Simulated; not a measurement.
# SrS, r2SCAN: a self-consistent calculation at fixed positions

Program: an electronic-structure code (development build), plane waves with its own PAW datasets. The cell is a known structure type with other elements put in, at an estimated volume, with no exact symmetry. It was generated, and needn't be a real material.

## Input

Lengths are in Å, energies in eV and positions fractional. Keys for the starting density, mixing and convergence are left out.

```yaml
crystal:
  lattice:
    - [-0.05008701, 2.9651837, 3.03559345]
    - [3.00388227, 0.00217092, 2.98333552]
    - [3.00529731, 2.91434082, 0.00075686]
  atoms:
    - { symbol: Sr, position: [0.962176, 0.024972, 0.02379] }
    - { symbol: S, position: [0.48526, 0.50454, 0.523132] }
kpoints:
  mp_grid: { grid: [5, 5, 5], shift: [0.0, 0.0, 0.0] }
magnetization:
  spin_polarized: false
scf:
  occupations: { method: fermi_dirac, width: 0.0268 }
  lower_state_search: "off"
hamiltonian:
  pseudopotentials: { kind: paw }
  xc: r2scan
basis:
  ecutwfc: 500
```

## Result

- Free energy: -4465.8271 eV per cell, -2232.9135 eV per atom (its zero depends on the PAW datasets)
- Energy extrapolated to zero smearing: -4465.8271 eV per cell
- Valence electrons: 16
- k-points at the start of the run: 63
- Spin: not polarised

Electrons near each atom are the smooth valence density's integral over a sphere (radii in Å: Sr 1.40, S 1.32). The spheres may overlap, only waves up to 11 Å⁻¹ are summed, and the values aren't ionic charges.

| Atom | Electrons |
|---|---|
| Sr 1 | 8.04 |
| S 2 | 5.41 |

Long-wave Fourier components of the smooth valence density, as the integral over the cell of the density times exp(-iG·r), in electrons:

| h k l | d, Å | Re | Im |
|---|---|---|---|
| 1 0 0 | 3.514 | 1.87 | 0.97 |
| 1 1 1 | 3.437 | 2.01 | -0.10 |
| 0 0 1 | 3.434 | 1.99 | -0.31 |
| 0 1 0 | 3.433 | 1.95 | -0.75 |
| 0 1 1 | 3.029 | 7.23 | -1.89 |
| 1 1 0 | 3.008 | 7.39 | 0.55 |
| 1 0 1 | 2.938 | 7.13 | 0.25 |
| 1 0 -1 | 2.153 | 3.57 | 1.28 |
| 1 -1 0 | 2.126 | 3.46 | 1.14 |
| 2 1 1 | 2.121 | 3.60 | 0.45 |
| 1 2 1 | 2.117 | 3.56 | -0.70 |
| 1 1 2 | 2.092 | 3.42 | -0.77 |
| 0 1 -1 | 2.084 | 3.45 | 0.09 |
| 1 -1 -1 | 1.840 | 1.19 | 0.86 |

This state isn't known to be the ground state.
